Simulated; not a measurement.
# Ag2S6Ta2, r2SCAN: a self-consistent calculation at fixed positions

Program: an electronic-structure code (development build), plane waves with its own PAW datasets. The cell is strained, with displaced atoms. It was generated, and needn't be a real material.

## Input

Lengths are in Å, energies in eV and positions fractional. Keys for the starting density, mixing and convergence are left out.

```yaml
crystal:
  lattice:
    - [3.321935, 0.03435, 0.030324]
    - [1.589424, -6.810328, 0.162915]
    - [-0.069611, 0.162846, -7.368711]
  atoms:
    - { symbol: Ag, position: [0.047044, 0.006803, 0.760851] }
    - { symbol: Ag, position: [0.99465, 0.001765, 0.253328] }
    - { symbol: S, position: [0.890785, 0.236059, 0.021145] }
    - { symbol: S, position: [0.103584, 0.78815, 0.515395] }
    - { symbol: S, position: [0.68154, 0.636148, 0.822365] }
    - { symbol: S, position: [0.296126, 0.363052, 0.340833] }
    - { symbol: Ta, position: [0.260417, 0.471343, 0.005384] }
    - { symbol: Ta, position: [0.721997, 0.534701, 0.506623] }
    - { symbol: S, position: [0.656356, 0.654224, 0.190028] }
    - { symbol: S, position: [0.382895, 0.323493, 0.673671] }
kpoints:
  mp_grid: { grid: [6, 3, 3], shift: [0.0, 0.0, 0.0] }
magnetization:
  spin_polarized: false
scf:
  occupations: { method: fermi_dirac }
  lower_state_search: "off"
hamiltonian:
  pseudopotentials: { kind: paw }
  xc: r2scan
basis:
  ecutwfc: 500
```

## Result

- Free energy: -40537.0519 eV per cell, -4053.7052 eV per atom (its zero depends on the PAW datasets)
- Energy extrapolated to zero smearing: -40537.0390 eV per cell
- Valence electrons: 100
- k-points at the start of the run: 28
- Spin: not polarised

Electrons near each atom are the smooth valence density's integral over a sphere (radii in Å: Ag 1.40, S 1.32, Ta 1.40). The spheres may overlap, only waves up to 11 Å⁻¹ are summed, and the values aren't ionic charges.

| Atom | Electrons |
|---|---|
| Ag 1 | 18.16 |
| Ag 2 | 18.06 |
| S 3 | 5.82 |
| S 4 | 5.74 |
| S 5 | 5.68 |
| S 6 | 5.73 |
| Ta 7 | 11.64 |
| Ta 8 | 11.71 |
| S 9 | 5.63 |
| S 10 | 5.55 |

Long-wave Fourier components of the smooth valence density, as its integral over the cell times exp(-iG·r), in electrons:

| h k l | d, Å | Re | Im |
|---|---|---|---|
| 0 0 1 | 7.362 | -0.20 | -0.05 |
| 0 1 0 | 6.821 | 2.74 | -1.01 |
| 0 1 -1 | 5.117 | -0.17 | -6.56 |
| 0 1 1 | 4.897 | 0.72 | -5.74 |
| 0 0 2 | 3.681 | -13.9 | 0.45 |
| 0 2 0 | 3.411 | 31.3 | -1.50 |
| 0 1 -2 | 3.301 | -35.6 | -1.91 |
| 1 0 0 | 3.243 | 23.1 | -3.08 |
| 1 1 0 | 3.211 | 24.3 | -4.52 |
| 0 1 2 | 3.182 | -35.4 | 2.35 |
| 0 2 -1 | 3.148 | -0.24 | -0.72 |
| 0 2 1 | 3.044 | 2.16 | -1.52 |
| 1 0 -1 | 2.977 | -1.79 | -4.53 |
| 1 1 -1 | 2.975 | -3.93 | 5.15 |

This state isn't known to be the ground state.
